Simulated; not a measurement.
# Te2Au2Na2NBa2H, r2SCAN: a self-consistent calculation at fixed positions

Program: an electronic-structure code (development build), plane waves with its own PAW datasets. The cell is a stack of two films. It was generated, and needn't be a real material.

## Input

Lengths are in Å, energies in eV and positions fractional. Keys for the starting density, mixing and convergence are left out.

```yaml
crystal:
  lattice:
    - [4.357346, 0.035138, 0.01896]
    - [-2.148242, 3.76606, -0.036851]
    - [0.071255, -0.118781, 16.064693]
  atoms:
    - { symbol: Te, position: [0.210744, 0.409726, 0.508225] }
    - { symbol: Te, position: [0.651767, 0.083924, 0.217542] }
    - { symbol: Au, position: [0.355591, 0.422601, 0.240964] }
    - { symbol: Au, position: [0.724031, 0.153016, 0.497117] }
    - { symbol: Na, position: [0.972221, 0.780686, 0.06573] }
    - { symbol: Na, position: [0.928406, 0.712434, 0.397189] }
    - { symbol: "N", position: [0.446849, 0.082776, 0.944724] }
    - { symbol: Ba, position: [0.474791, 0.090992, 0.681745] }
    - { symbol: Ba, position: [0.763755, 0.784988, 0.90157] }
    - { symbol: H, position: [0.035188, 0.362834, 0.773144] }
kpoints:
  mp_grid: { grid: [5, 5, 2], shift: [0.5, 0.0, 0.5] }
magnetization:
  spin_polarized: false
scf:
  occupations: { method: fermi_dirac }
  lower_state_search: "off"
hamiltonian:
  pseudopotentials: { kind: paw }
  xc: r2scan
basis:
  ecutwfc: 500
```

## Result

- Free energy: -55617.7716 eV per cell, -5561.7772 eV per atom (its zero depends on the PAW datasets)
- Energy extrapolated to zero smearing: -55617.6731 eV per cell
- Valence electrons: 114
- k-points at the start of the run: 25
- Spin: not polarised

Electrons near each atom are the smooth valence density's integral over a sphere (radii in Å: Te 1.40, Au 1.40, Na 1.40, N 1.02, Ba 1.40, H 0.66). The spheres may overlap, only waves up to 11 Å⁻¹ are summed, and the values aren't ionic charges.

| Atom | Electrons |
|---|---|
| Te 1 | 15.87 |
| Te 2 | 14.36 |
| Au 3 | 18.12 |
| Au 4 | 19.11 |
| Na 5 | 8.19 |
| Na 6 | 8.34 |
| N 7 | 4.57 |
| Ba 8 | 7.37 |
| Ba 9 | 7.48 |
| H 10 | 0.60 |

Long-wave Fourier components of the smooth valence density, as its integral over the cell times exp(-iG·r), in electrons:

| h k l | d, Å | Re | Im |
|---|---|---|---|
| 0 0 1 | 16.063 | -20.3 | -25.5 |
| 0 0 2 | 8.031 | 9.39 | -1.63 |
| 0 0 3 | 5.354 | -27.6 | 21.2 |
| 0 0 4 | 4.016 | 37.4 | 19.0 |
| 1 0 0 | 3.802 | -8.37 | 7.91 |
| 0 1 0 | 3.783 | 3.68 | -16.2 |
| 1 -1 0 | 3.749 | -4.34 | 8.20 |
| 1 0 1 | 3.700 | -2.45 | 3.67 |
| 1 0 -1 | 3.700 | -2.11 | -3.89 |
| 0 1 -1 | 3.694 | 11.6 | 11.9 |
| 0 1 1 | 3.670 | 4.18 | 26.5 |
| 1 -1 1 | 3.663 | 16.6 | -22.6 |
| 1 -1 -1 | 3.639 | 5.77 | -10.6 |
| 0 1 -2 | 3.442 | 12.2 | 6.62 |

This state isn't known to be the ground state.
